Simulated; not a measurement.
# PaNa3F8, a composed functional: a self-consistent calculation at fixed positions

Program: an electronic-structure code (development build), plane waves with its own PAW datasets. The cell is a known structure type with other elements put in, at an estimated volume, with no exact symmetry. It was generated, and needn't be a real material.

## Input

Lengths are in Å, energies in eV and positions fractional. Keys for the starting density, mixing and convergence are left out.

```yaml
crystal:
  lattice:
    - [0.0382052, 5.75101109, 0.05136299]
    - [5.50133734, 0.0382052, -0.07327457]
    - [2.84281239, 2.84340983, -5.49958116]
  atoms:
    - { symbol: Pa, position: [0.961352, 0.985899, 0.016593] }
    - { symbol: Na, position: [0.26017, 0.750761, 0.501315] }
    - { symbol: Na, position: [0.785142, 0.284842, 0.485423] }
    - { symbol: Na, position: [0.542903, 0.527841, 0.986053] }
    - { symbol: F, position: [0.310028, 0.323411, 0.780826] }
    - { symbol: F, position: [0.316939, 0.865281, 0.777717] }
    - { symbol: F, position: [0.915768, 0.927724, 0.704358] }
    - { symbol: F, position: [0.845806, 0.3832, 0.787322] }
    - { symbol: F, position: [0.678702, 0.088462, 0.253829] }
    - { symbol: F, position: [0.648979, 0.655309, 0.226079] }
    - { symbol: F, position: [0.150262, 0.583055, 0.235012] }
    - { symbol: F, position: [0.088485, 0.084744, 0.287954] }
kpoints:
  mp_grid: { grid: [4, 4, 4], shift: [0.0, 0.0, 0.0] }
magnetization:
  spin_polarized: false
scf:
  occupations: { method: fermi_dirac, width: 0.0177 }
  lower_state_search: "off"
hamiltonian:
  pseudopotentials: { kind: paw }
  xc:
    exchange: { pbe: { weight: 1.0, kappa: 0.79, mu: 0.2388 } }
    correlation: pbe
basis:
  ecutwfc: 420
```

## Result

- Free energy: -24647.5350 eV per cell, -2053.9613 eV per atom (its zero depends on the PAW datasets)
- Energy extrapolated to zero smearing: -24647.5350 eV per cell
- Valence electrons: 96
- k-points at the start of the run: 36
- Spin: not polarised

Electrons near each atom are the smooth valence density's integral over a sphere (radii in Å: Pa 1.40, Na 1.40, F 0.96). The spheres may overlap, only waves up to 11 Å⁻¹ are summed, and the values aren't ionic charges.

| Atom | Electrons |
|---|---|
| Pa 1 | 9.71 |
| Na 2 | 8.31 |
| Na 3 | 8.39 |
| Na 4 | 8.38 |
| F 5 | 6.69 |
| F 6 | 6.68 |
| F 7 | 6.69 |
| F 8 | 6.70 |
| F 9 | 6.76 |
| F 10 | 6.76 |
| F 11 | 6.68 |
| F 12 | 6.67 |

Long-wave Fourier components of the smooth valence density, as its integral over the cell times exp(-iG·r), in electrons:

| h k l | d, Å | Re | Im |
|---|---|---|---|
| 0 0 1 | 5.487 | 2.88 | -1.18 |
| 1 0 0 | 5.132 | 9.10 | 2.77 |
| 1 0 1 | 5.055 | 2.77 | 3.03 |
| 0 1 1 | 4.970 | 0.57 | 0.98 |
| 0 1 0 | 4.865 | 3.17 | 1.68 |
| 1 1 1 | 4.002 | 0.40 | 1.70 |
| 1 -1 0 | 3.947 | 1.16 | 4.45 |
| 1 -1 -1 | 3.254 | 14.3 | -0.36 |
| 1 1 2 | 3.244 | 29.7 | -3.17 |
| 1 1 0 | 3.223 | 27.4 | -5.56 |
| 1 -1 1 | 3.156 | 29.4 | -0.97 |
| 1 0 -1 | 3.112 | -11.1 | 2.42 |
| 0 1 2 | 3.084 | 1.79 | -0.36 |
| 1 0 2 | 3.061 | -2.24 | 1.45 |

This state isn't known to be the ground state.
